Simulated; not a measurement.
# Mg4La2, PBE: a self-consistent calculation at fixed positions

Program: an electronic-structure code (development build), plane waves with its own PAW datasets. The cell matches entry 1538204 of the Crystallography Open Database, at 0.992 times its volume per atom.

## Input

Lengths are in Å, energies in eV and positions fractional. Keys for the starting density, mixing and convergence are left out.

```yaml
crystal:
  lattice:
    - [0.0, 4.382061, 4.382061]
    - [4.382061, 0.0, 4.382061]
    - [4.382061, 4.382061, 0.0]
  atoms:
    - { symbol: Mg, position: [0.625, 0.625, 0.625] }
    - { symbol: Mg, position: [0.125, 0.625, 0.625] }
    - { symbol: Mg, position: [0.625, 0.625, 0.125] }
    - { symbol: Mg, position: [0.625, 0.125, 0.625] }
    - { symbol: La, position: [0.0, 0.0, 0.0] }
    - { symbol: La, position: [0.25, 0.25, 0.25] }
kpoints:
  mp_grid: { grid: [4, 4, 4], shift: [0.0, 0.0, 0.0] }
magnetization:
  spin_polarized: false
scf:
  occupations: { method: fermi_dirac }
  lower_state_search: "off"
hamiltonian:
  pseudopotentials: { kind: paw }
  xc: pbe
basis:
  ecutwfc: 420
```

## Result

- Free energy: -20196.2130 eV per cell, -3366.0355 eV per atom (its zero depends on the PAW datasets)
- Energy extrapolated to zero smearing: -20196.0942 eV per cell
- Valence electrons: 62
- k-points at the start of the run: 8
- Spin: not polarised

Electrons near each atom are the smooth valence density's integral over a sphere (radii in Å: Mg 1.40, La 1.40). The spheres may overlap, only waves up to 11 Å⁻¹ are summed, and the values aren't ionic charges.

| Atom | Electrons |
|---|---|
| Mg 1 | 8.92 |
| Mg 2 | 8.92 |
| Mg 3 | 8.92 |
| Mg 4 | 8.92 |
| La 5 | 8.20 |
| La 6 | 8.20 |

Long-wave Fourier components of the smooth valence density, as its integral over the cell times exp(-iG·r), in electrons:

| h k l | d, Å | Re | Im |
|---|---|---|---|
| 0 0 1 | 5.060 | -4.80 | 4.80 |
| 0 1 0 | 5.060 | -4.80 | 4.80 |
| 1 0 0 | 5.060 | -4.80 | 4.80 |
| 1 1 1 | 5.060 | -4.80 | -4.80 |
| 0 1 -1 | 3.099 | 8.24 | 0.00 |
| 1 0 -1 | 3.099 | 8.24 | 0.00 |
| 1 1 2 | 3.099 | 8.24 | 0.00 |
| 1 2 1 | 3.099 | 8.24 | 0.00 |
| 1 -1 0 | 3.099 | 8.24 | 0.00 |
| 2 1 1 | 3.099 | 8.24 | 0.00 |
| 0 1 2 | 2.643 | 12.6 | 12.6 |
| 0 2 1 | 2.643 | 12.6 | 12.6 |
| 1 0 2 | 2.643 | 12.6 | 12.6 |
| 1 1 -1 | 2.643 | 12.6 | -12.6 |

This state isn't known to be the ground state.
